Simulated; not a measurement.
# Ag2F6Rb2, LDA: a self-consistent calculation at fixed positions

Program: an electronic-structure code (development build), plane waves with its own PAW datasets. The cell matches entry 1509323 of the Crystallography Open Database, at 1.017 times its volume per atom.

## Input

Lengths are in Å, energies in eV and positions fractional. Keys for the starting density, mixing and convergence are left out.

```yaml
crystal:
  lattice:
    - [-3.18564957, 3.18564957, 4.24418032]
    - [3.18564957, -3.18564957, 4.24418032]
    - [3.18564957, 3.18564957, -4.24418032]
  atoms:
    - { symbol: Ag, position: [0.5, 0.0, 0.5] }
    - { symbol: Ag, position: [0.0, 0.5, 0.5] }
    - { symbol: F, position: [0.75, 0.25, 0.5] }
    - { symbol: F, position: [0.25, 0.75, 0.5] }
    - { symbol: Rb, position: [0.25, 0.25, 0.0] }
    - { symbol: Rb, position: [0.75, 0.75, 0.0] }
    - { symbol: F, position: [0.73, 0.23, 0.96] }
    - { symbol: F, position: [0.23, 0.27, 0.5] }
    - { symbol: F, position: [0.27, 0.77, 0.04] }
    - { symbol: F, position: [0.77, 0.73, 0.5] }
kpoints:
  mp_grid: { grid: [4, 4, 4], shift: [0.0, 0.0, 0.0] }
magnetization:
  spin_polarized: false
scf:
  occupations: { method: methfessel_paxton, width: 0.0854 }
  lower_state_search: "off"
hamiltonian:
  pseudopotentials: { kind: paw }
  xc: lda
basis:
  ecutwfc: 420
```

## Result

- Free energy: -26021.9424 eV per cell, -2602.1942 eV per atom (its zero depends on the PAW datasets)
- Energy extrapolated to zero smearing: -26021.9414 eV per cell
- Valence electrons: 98
- k-points at the start of the run: 13
- Spin: not polarised

Electrons near each atom are the smooth valence density's integral over a sphere (radii in Å: Ag 1.40, F 0.96, Rb 1.40). The spheres may overlap, only waves up to 11 Å⁻¹ are summed, and the values aren't ionic charges.

| Atom | Electrons |
|---|---|
| Ag 1 | 18.05 |
| Ag 2 | 18.05 |
| F 3 | 6.64 |
| F 4 | 6.64 |
| Rb 5 | 7.43 |
| Rb 6 | 7.43 |
| F 7 | 6.63 |
| F 8 | 6.63 |
| F 9 | 6.63 |
| F 10 | 6.63 |

Long-wave Fourier components of the smooth valence density, as its integral over the cell times exp(-iG·r), in electrons:

| h k l | d, Å | Re | Im |
|---|---|---|---|
| 0 0 1 | 4.505 | -31.7 | 0.00 |
| 1 -1 0 | 4.505 | -31.7 | 0.00 |
| 1 1 -1 | 4.244 | 31.0 | 0.00 |
| 1 -1 1 | 3.186 | 24.3 | 0.00 |
| 1 -1 -1 | 3.186 | 24.3 | 0.00 |
| 0 2 -1 | 3.089 | -23.4 | 0.00 |
| 1 1 0 | 3.089 | -23.4 | 0.00 |
| 1 1 -2 | 3.089 | -23.4 | 0.00 |
| 2 0 -1 | 3.089 | -23.4 | 0.00 |
| 2 -1 -1 | 2.701 | -5.00 | 0.00 |
| 0 1 1 | 2.701 | 5.00 | 0.00 |
| 0 1 -2 | 2.701 | -5.00 | 0.00 |
| 1 0 1 | 2.701 | -5.00 | 0.00 |
| 1 0 -2 | 2.701 | 5.00 | 0.00 |

This state isn't known to be the ground state.
